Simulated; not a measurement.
# Cl6Cs2Cu2, HSE06: a self-consistent calculation at fixed positions

Program: an electronic-structure code (development build), plane waves with its own PAW datasets. The cell is a known structure type with other elements put in, then strained and with its atoms displaced. It was generated, and needn't be a real material.

## Input

Lengths are in Å, energies in eV and positions fractional. Keys for the starting density, mixing and convergence are left out.

```yaml
crystal:
  lattice:
    - [0.009805, 6.981395, 0.013698]
    - [6.988959, 0.009805, -0.001336]
    - [3.500383, 3.485336, -5.174472]
  atoms:
    - { symbol: Cl, position: [0.264606, 0.290635, 0.920921] }
    - { symbol: Cl, position: [0.165116, 0.753122, 0.006586] }
    - { symbol: Cl, position: [0.740491, 0.799114, 0.017591] }
    - { symbol: Cl, position: [0.758689, 0.197881, 0.044201] }
    - { symbol: Cs, position: [0.745858, 0.249398, 0.521537] }
    - { symbol: Cs, position: [0.251079, 0.748042, 0.500286] }
    - { symbol: Cu, position: [0.463091, 0.52885, 0.025656] }
    - { symbol: Cu, position: [0.998236, 0.995278, 0.999691] }
    - { symbol: Cl, position: [0.313611, 0.286007, 0.412021] }
    - { symbol: Cl, position: [0.725423, 0.716976, 0.578344] }
kpoints:
  mp_grid: { grid: [2, 2, 2], shift: [0, 0, 0] }
magnetization:
  spin_polarized: false
scf:
  occupations: { method: fermi_dirac, width: 0.0282 }
hamiltonian:
  pseudopotentials: { kind: paw }
  xc: hse06
basis:
  ecutwfc: 420
```

## Result

The hybrid ran on the mesh above. Its free energy and density were then corrected to a 3×3×4 mesh, by adding the change that a PBE run showed between the two meshes.

- Free energy: -31091.2696 eV per cell, -3109.1270 eV per atom (its zero depends on the PAW datasets)
- Valence electrons: 98
- k-points at the start of the run: 8
- Spin: not polarised

Electrons near each atom are the smooth valence density's integral over a sphere (radii in Å: Cl 1.28, Cs 1.40, Cu 1.40). The spheres may overlap, only waves up to 11 Å⁻¹ are summed, and the values aren't ionic charges.

| Atom | Electrons |
|---|---|
| Cl 1 | 6.20 |
| Cl 2 | 6.36 |
| Cl 3 | 6.23 |
| Cl 4 | 6.23 |
| Cs 5 | 6.72 |
| Cs 6 | 6.73 |
| Cu 7 | 18.56 |
| Cu 8 | 18.89 |
| Cl 9 | 6.37 |
| Cl 10 | 6.24 |

Long-wave Fourier components of the smooth valence density, as its integral over the cell times exp(-iG·r), in electrons:

| h k l | d, Å | Re | Im |
|---|---|---|---|
| 1 0 0 | 5.800 | -0.61 | -2.58 |
| 0 1 1 | 5.795 | 2.73 | 5.81 |
| 0 1 0 | 5.793 | -0.11 | 3.84 |
| 1 0 1 | 5.779 | 3.76 | 0.11 |
| 0 0 1 | 5.181 | 33.6 | -1.89 |
| 1 1 1 | 4.946 | 32.9 | 1.86 |
| 1 -1 0 | 4.932 | 32.5 | 7.24 |
| 1 1 0 | 3.582 | 31.0 | 8.44 |
| 1 -1 -1 | 3.578 | 29.3 | 8.29 |
| 1 1 2 | 3.573 | 31.7 | -3.98 |
| 1 -1 1 | 3.567 | 31.1 | 7.94 |
| 0 2 1 | 3.494 | 29.3 | -5.47 |
| 2 0 1 | 3.491 | 31.8 | -0.58 |
| 1 0 -1 | 3.100 | 5.47 | -5.31 |

This state isn't known to be the ground state.
